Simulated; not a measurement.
# As2GaSn2K2, r2SCAN: a self-consistent calculation at fixed positions

Program: an electronic-structure code (development build), plane waves with its own PAW datasets. The cell is a crystal's, with a point defect. It was generated, and needn't be a real material.

## Input

Lengths are in Å, energies in eV and positions fractional. Keys for the starting density, mixing and convergence are left out.

```yaml
crystal:
  lattice:
    - [3.427711, 1.911621, 5.156287]
    - [-3.211447, 1.70668, 5.094751]
    - [-0.069352, -3.913036, 5.232432]
  atoms:
    - { symbol: As, position: [0.99509, 0.003134, 0.507463] }
    - { symbol: Ga, position: [0.502183, 0.979746, 0.005729] }
    - { symbol: As, position: [0.003608, 0.466296, 0.005569] }
    - { symbol: Sn, position: [0.247532, 0.255329, 0.25239] }
    - { symbol: Sn, position: [0.7565, 0.749111, 0.779397] }
    - { symbol: K, position: [0.982667, 0.006871, 0.00305] }
    - { symbol: K, position: [0.504573, 0.520374, 0.489831] }
kpoints:
  mp_grid: { grid: [3, 4, 4], shift: [0.0, 0.5, 0.5] }
magnetization:
  spin_polarized: false
scf:
  occupations: { method: methfessel_paxton, width: 0.0135 }
  lower_state_search: "off"
hamiltonian:
  pseudopotentials: { kind: paw }
  xc: r2scan
basis:
  ecutwfc: 500
```

## Result

- Free energy: -28675.7834 eV per cell, -4096.5405 eV per atom (its zero depends on the PAW datasets)
- Energy extrapolated to zero smearing: -28675.7835 eV per cell
- Valence electrons: 89
- k-points at the start of the run: 24
- Spin: not polarised

Electrons near each atom are the smooth valence density's integral over a sphere (radii in Å: As 1.40, Ga 1.40, Sn 1.40, K 1.40). The spheres may overlap, only waves up to 11 Å⁻¹ are summed, and the values aren't ionic charges.

| Atom | Electrons |
|---|---|
| As 1 | 14.57 |
| Ga 2 | 12.40 |
| As 3 | 14.66 |
| Sn 4 | 12.68 |
| Sn 5 | 12.98 |
| K 6 | 7.90 |
| K 7 | 7.87 |

Long-wave Fourier components of the smooth valence density, as its integral over the cell times exp(-iG·r), in electrons:

| h k l | d, Å | Re | Im |
|---|---|---|---|
| 1 0 0 | 5.506 | 15.6 | 1.25 |
| 0 0 1 | 5.426 | 13.4 | -1.04 |
| 0 1 0 | 5.193 | 11.1 | -0.97 |
| 1 1 1 | 5.158 | -39.0 | -1.18 |
| 0 1 1 | 4.693 | -22.2 | 1.24 |
| 1 0 1 | 4.607 | -18.8 | 3.30 |
| 1 1 0 | 4.512 | -18.6 | -3.43 |
| 1 0 -1 | 3.394 | 19.3 | 0.84 |
| 1 -1 0 | 3.314 | 19.3 | 5.83 |
| 1 1 2 | 3.262 | 18.0 | -6.39 |
| 2 1 1 | 3.232 | 15.9 | -2.99 |
| 0 1 -1 | 3.216 | 16.2 | -1.00 |
| 1 2 1 | 3.127 | 17.1 | -1.09 |
| 1 -1 -1 | 2.896 | -27.7 | 2.68 |

This state isn't known to be the ground state.
